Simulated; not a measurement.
# O2K2, PBE: a self-consistent calculation at fixed positions

Program: an electronic-structure code (development build), plane waves with its own PAW datasets. The cell is a slab in vacuum. It was generated, and needn't be a real material.

## Input

Lengths are in Å, energies in eV and positions fractional. Keys for the starting density, mixing and convergence are left out.

```yaml
crystal:
  lattice:
    - [3.846759, 0.0, 0.0]
    - [-0.083142, -3.857415, 0.0]
    - [0.0, 0.0, 17.476217]
  atoms:
    - { symbol: O, position: [0.758882, 0.271557, 0.083315] }
    - { symbol: O, position: [0.166795, 0.773653, 0.23153] }
    - { symbol: K, position: [0.283651, 0.776374, 0.077194] }
    - { symbol: K, position: [0.769358, 0.227089, 0.232211] }
kpoints:
  mp_grid: { grid: [5, 5, 1], shift: [0.5, 0.5, 0.0] }
magnetization:
  spin_polarized: false
scf:
  occupations: { method: fermi_dirac }
  lower_state_search: "off"
hamiltonian:
  pseudopotentials: { kind: paw }
  xc: pbe
basis:
  ecutwfc: 420
```

## Result

- Free energy: -4206.9743 eV per cell, -1051.7436 eV per atom (its zero depends on the PAW datasets)
- Energy extrapolated to zero smearing: -4206.7621 eV per cell
- Valence electrons: 30
- k-points at the start of the run: 13
- Spin: not polarised

Electrons near each atom are the smooth valence density's integral over a sphere (radii in Å: O 0.95, K 1.40). The spheres may overlap, only waves up to 11 Å⁻¹ are summed, and the values aren't ionic charges.

| Atom | Electrons |
|---|---|
| O 1 | 5.36 |
| O 2 | 5.36 |
| K 3 | 7.87 |
| K 4 | 7.92 |

Long-wave Fourier components of the smooth valence density, as the integral over the cell of the density times exp(-iG·r), in electrons:

| h k l | d, Å | Re | Im |
|---|---|---|---|
| 0 0 1 | 17.476 | 14.6 | -21.8 |
| 0 0 2 | 8.738 | -6.18 | -15.1 |
| 0 0 3 | 5.825 | -3.55 | -0.72 |
| 0 0 4 | 4.369 | 5.71 | -5.59 |
| 0 1 0 | 3.857 | 1.94 | -0.04 |
| 1 0 0 | 3.846 | 2.32 | 0.79 |
| 0 1 1 | 3.767 | -0.20 | -0.96 |
| 0 1 -1 | 3.767 | 1.11 | 2.48 |
| 1 0 1 | 3.756 | 0.85 | -3.41 |
| 1 0 -1 | 3.756 | -1.84 | 2.19 |
| 0 1 2 | 3.529 | -1.01 | 1.01 |
| 0 1 -2 | 3.529 | -1.62 | 2.13 |
| 1 0 2 | 3.520 | -3.70 | -2.09 |
| 1 0 -2 | 3.520 | -3.52 | -2.18 |

This state isn't known to be the ground state.
